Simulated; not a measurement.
# Eu2Se8K2C2, a composed functional: a self-consistent calculation at fixed positions

Program: an electronic-structure code (development build), plane waves with its own PAW datasets. The cell is a known structure type with other elements put in, at an estimated volume. It was generated, and needn't be a real material.

## Input

Lengths are in Å, energies in eV and positions fractional. Keys for the starting density, mixing and convergence are left out.

```yaml
crystal:
  lattice:
    - [6.698916, 0.0, 0.0]
    - [0.0, 6.801842, 0.0]
    - [-2.686738, 0.0, 8.430357]
  atoms:
    - { symbol: Eu, position: [0.7287, 0.25, 0.54747] }
    - { symbol: Eu, position: [0.2713, 0.75, 0.45253] }
    - { symbol: Se, position: [0.0993, 0.25, 0.845] }
    - { symbol: Se, position: [0.9007, 0.75, 0.155] }
    - { symbol: Se, position: [0.1298, 0.25, 0.4471] }
    - { symbol: Se, position: [0.8702, 0.75, 0.5529] }
    - { symbol: Se, position: [0.4951, 0.0018, 0.2558] }
    - { symbol: Se, position: [0.5049, 0.5018, 0.7442] }
    - { symbol: Se, position: [0.5049, 0.9982, 0.7442] }
    - { symbol: Se, position: [0.4951, 0.4982, 0.2558] }
    - { symbol: K, position: [0.7735, 0.25, 0.0695] }
    - { symbol: K, position: [0.2265, 0.75, 0.9305] }
    - { symbol: C, position: [0.3015, 0.25, 0.6963] }
    - { symbol: C, position: [0.6985, 0.75, 0.3037] }
kpoints:
  mp_grid: { grid: [3, 3, 2], shift: [0.5, 0.5, 0.0] }
magnetization:
  spin_polarized: false
scf:
  occupations: { method: fermi_dirac }
  lower_state_search: standard
hamiltonian:
  pseudopotentials: { kind: paw }
  xc: { exchange: r2scan, correlation: pbe }
basis:
  ecutwfc: 500
```

## Result

- Free energy: -64963.1811 eV per cell, -4640.2272 eV per atom (its zero depends on the PAW datasets)
- Energy extrapolated to zero smearing: -64963.1567 eV per cell
- Valence electrons: 188
- k-points at the start of the run: 8
- Spin: not polarised

Electrons near each atom are the smooth valence density's integral over a sphere (radii in Å: Eu 1.40, Se 1.40, K 1.40, C 1.06). The spheres may overlap, only waves up to 11 Å⁻¹ are summed, and the values aren't ionic charges.

| Atom | Electrons |
|---|---|
| Eu 1 | 14.50 |
| Eu 2 | 14.50 |
| Se 3 | 15.01 |
| Se 4 | 15.01 |
| Se 5 | 15.00 |
| Se 6 | 15.00 |
| Se 7 | 15.04 |
| Se 8 | 15.04 |
| Se 9 | 15.04 |
| Se 10 | 15.04 |
| K 11 | 7.83 |
| K 12 | 7.83 |
| C 13 | 3.43 |
| C 14 | 3.43 |

Long-wave Fourier components of the smooth valence density, as its integral over the cell times exp(-iG·r), in electrons:

| h k l | d, Å | Re | Im |
|---|---|---|---|
| 0 0 1 | 8.430 | -30.9 | 0.00 |
| 1 0 0 | 6.383 | -18.4 | 0.00 |
| 1 0 -1 | 6.049 | -6.58 | 0.00 |
| 0 1 1 | 5.294 | 21.5 | 0.00 |
| 0 1 -1 | 5.294 | -21.5 | 0.00 |
| 1 1 0 | 4.654 | -2.47 | 0.00 |
| 1 -1 0 | 4.654 | 2.47 | 0.00 |
| 1 1 -1 | 4.520 | -9.54 | 0.00 |
| 1 -1 -1 | 4.520 | 9.54 | 0.00 |
| 1 0 1 | 4.476 | 10.8 | 0.00 |
| 0 0 2 | 4.215 | -17.1 | 0.00 |
| 1 0 -2 | 4.143 | 12.1 | 0.00 |
| 1 1 1 | 3.739 | 8.38 | 0.00 |
| 1 -1 1 | 3.739 | -8.38 | 0.00 |

This state isn't known to be the ground state.
